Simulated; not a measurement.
# Ir2O4, a composed functional: a self-consistent calculation at fixed positions

Program: an electronic-structure code (development build), plane waves with its own PAW datasets. The cell is strained, with displaced atoms. It was generated, and needn't be a real material.

## Input

Lengths are in Å, energies in eV and positions fractional. Keys for the starting density, mixing and convergence are left out.

```yaml
crystal:
  lattice:
    - [4.536583, 0.005882, 0.056597]
    - [0.005882, 4.668232, -0.045591]
    - [0.039681, -0.031964, 3.142968]
  atoms:
    - { symbol: Ir, position: [0.965596, 0.99752, 0.024284] }
    - { symbol: Ir, position: [0.487995, 0.502485, 0.516229] }
    - { symbol: O, position: [0.290546, 0.317694, 0.038868] }
    - { symbol: O, position: [0.162993, 0.79897, 0.479214] }
    - { symbol: O, position: [0.716379, 0.699776, 0.0359] }
    - { symbol: O, position: [0.777799, 0.194086, 0.48344] }
kpoints:
  mp_grid: { grid: [4, 4, 6], shift: [0.0, 0.5, 0.0] }
magnetization:
  spin_polarized: false
scf:
  occupations: { method: cold, width: 0.0217 }
  lower_state_search: "off"
hamiltonian:
  pseudopotentials: { kind: paw }
  xc: { exchange: pbe, correlation: lda }
basis:
  ecutwfc: 420
```

## Result

- Free energy: -26345.2380 eV per cell, -4390.8730 eV per atom (its zero depends on the PAW datasets)
- Energy extrapolated to zero smearing: -26345.2380 eV per cell
- Valence electrons: 58
- k-points at the start of the run: 48
- Spin: not polarised

Electrons near each atom are the smooth valence density's integral over a sphere (radii in Å: Ir 1.40, O 0.95). The spheres may overlap, only waves up to 11 Å⁻¹ are summed, and the values aren't ionic charges.

| Atom | Electrons |
|---|---|
| Ir 1 | 16.70 |
| Ir 2 | 16.32 |
| O 3 | 5.74 |
| O 4 | 5.76 |
| O 5 | 5.84 |
| O 6 | 5.82 |

Long-wave Fourier components of the smooth valence density, as its integral over the cell times exp(-iG·r), in electrons:

| h k l | d, Å | Re | Im |
|---|---|---|---|
| 0 1 0 | 4.668 | -0.42 | 0.70 |
| 1 0 0 | 4.535 | 0.94 | 2.51 |
| 1 1 0 | 3.257 | 22.1 | 5.55 |
| 1 -1 0 | 3.248 | 22.8 | 2.15 |
| 0 0 1 | 3.142 | -0.29 | -3.68 |
| 0 1 -1 | 2.631 | 11.4 | 1.89 |
| 1 0 1 | 2.614 | 12.3 | -0.07 |
| 0 1 1 | 2.583 | 11.3 | -1.63 |
| 1 0 -1 | 2.553 | 11.4 | 3.87 |
| 0 2 0 | 2.334 | 3.76 | 0.33 |
| 1 -1 1 | 2.295 | 12.1 | 0.55 |
| 2 0 0 | 2.268 | 2.26 | 2.39 |
| 1 1 1 | 2.266 | -12.1 | 0.41 |
| 1 1 -1 | 2.257 | -13.1 | -0.01 |

This state isn't known to be the ground state.
